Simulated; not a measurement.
# Sb2O6La2, LC-ωPBE: a self-consistent calculation at fixed positions

Program: an electronic-structure code (development build), plane waves with its own PAW datasets. The cell is a known structure type with other elements put in, at an estimated volume. It was generated, and needn't be a real material.

## Input

Lengths are in Å, energies in eV and positions fractional. Keys for the starting density, mixing and convergence are left out.

```yaml
crystal:
  lattice:
    - [2.876851, 1.660954, 4.647888]
    - [-2.876851, 1.660954, 4.647888]
    - [0.0, -3.321897, 4.647888]
  atoms:
    - { symbol: Sb, position: [0.0, 0.0, 0.0] }
    - { symbol: Sb, position: [0.5, 0.5, 0.5] }
    - { symbol: O, position: [0.8048, 0.6952, 0.25] }
    - { symbol: O, position: [0.25, 0.8048, 0.6952] }
    - { symbol: O, position: [0.6952, 0.25, 0.8048] }
    - { symbol: O, position: [0.1952, 0.3048, 0.75] }
    - { symbol: O, position: [0.75, 0.1952, 0.3048] }
    - { symbol: O, position: [0.3048, 0.75, 0.1952] }
    - { symbol: La, position: [0.25, 0.25, 0.25] }
    - { symbol: La, position: [0.75, 0.75, 0.75] }
kpoints:
  mp_grid: { grid: [2, 2, 2], shift: [0, 0, 0] }
magnetization:
  spin_polarized: false
scf:
  occupations: { method: fermi_dirac, width: 0.0299 }
hamiltonian:
  pseudopotentials: { kind: paw }
  xc: lc_wpbe
basis:
  ecutwfc: 420
```

## Result

The hybrid ran on the mesh above. Its free energy and density were then corrected to a 4×4×4 mesh, by adding the change that a PBE run showed between the two meshes.

- Free energy: -28868.8712 eV per cell, -2886.8871 eV per atom (its zero depends on the PAW datasets)
- Valence electrons: 88
- k-points at the start of the run: 4
- Spin: not polarised

Electrons near each atom are the smooth valence density's integral over a sphere (radii in Å: Sb 1.40, O 0.95, La 1.40). The spheres may overlap, only waves up to 11 Å⁻¹ are summed, and the values aren't ionic charges.

| Atom | Electrons |
|---|---|
| Sb 1 | 13.84 |
| Sb 2 | 13.84 |
| O 3 | 5.80 |
| O 4 | 5.80 |
| O 5 | 5.80 |
| O 6 | 5.80 |
| O 7 | 5.80 |
| O 8 | 5.80 |
| La 9 | 8.06 |
| La 10 | 8.06 |

Long-wave Fourier components of the smooth valence density, as its integral over the cell times exp(-iG·r), in electrons:

| h k l | d, Å | Re | Im |
|---|---|---|---|
| 0 1 1 | 4.054 | 18.9 | 0.00 |
| 1 0 1 | 4.054 | 18.9 | 0.00 |
| 1 1 0 | 4.054 | 18.9 | 0.00 |
| 1 0 -1 | 2.877 | 14.6 | 0.00 |
| 1 -1 0 | 2.877 | 14.6 | 0.00 |
| 0 1 -1 | 2.877 | 14.6 | 0.00 |
| 1 1 2 | 2.856 | 16.4 | 0.00 |
| 2 1 1 | 2.856 | 16.4 | 0.00 |
| 1 2 1 | 2.856 | 16.4 | 0.00 |
| 0 1 2 | 2.446 | 10.2 | 0.00 |
| 1 0 2 | 2.446 | -10.2 | 0.00 |
| 2 0 1 | 2.446 | 10.2 | 0.00 |
| 2 1 0 | 2.446 | -10.2 | 0.00 |
| 0 2 1 | 2.446 | -10.2 | 0.00 |

This state isn't known to be the ground state.
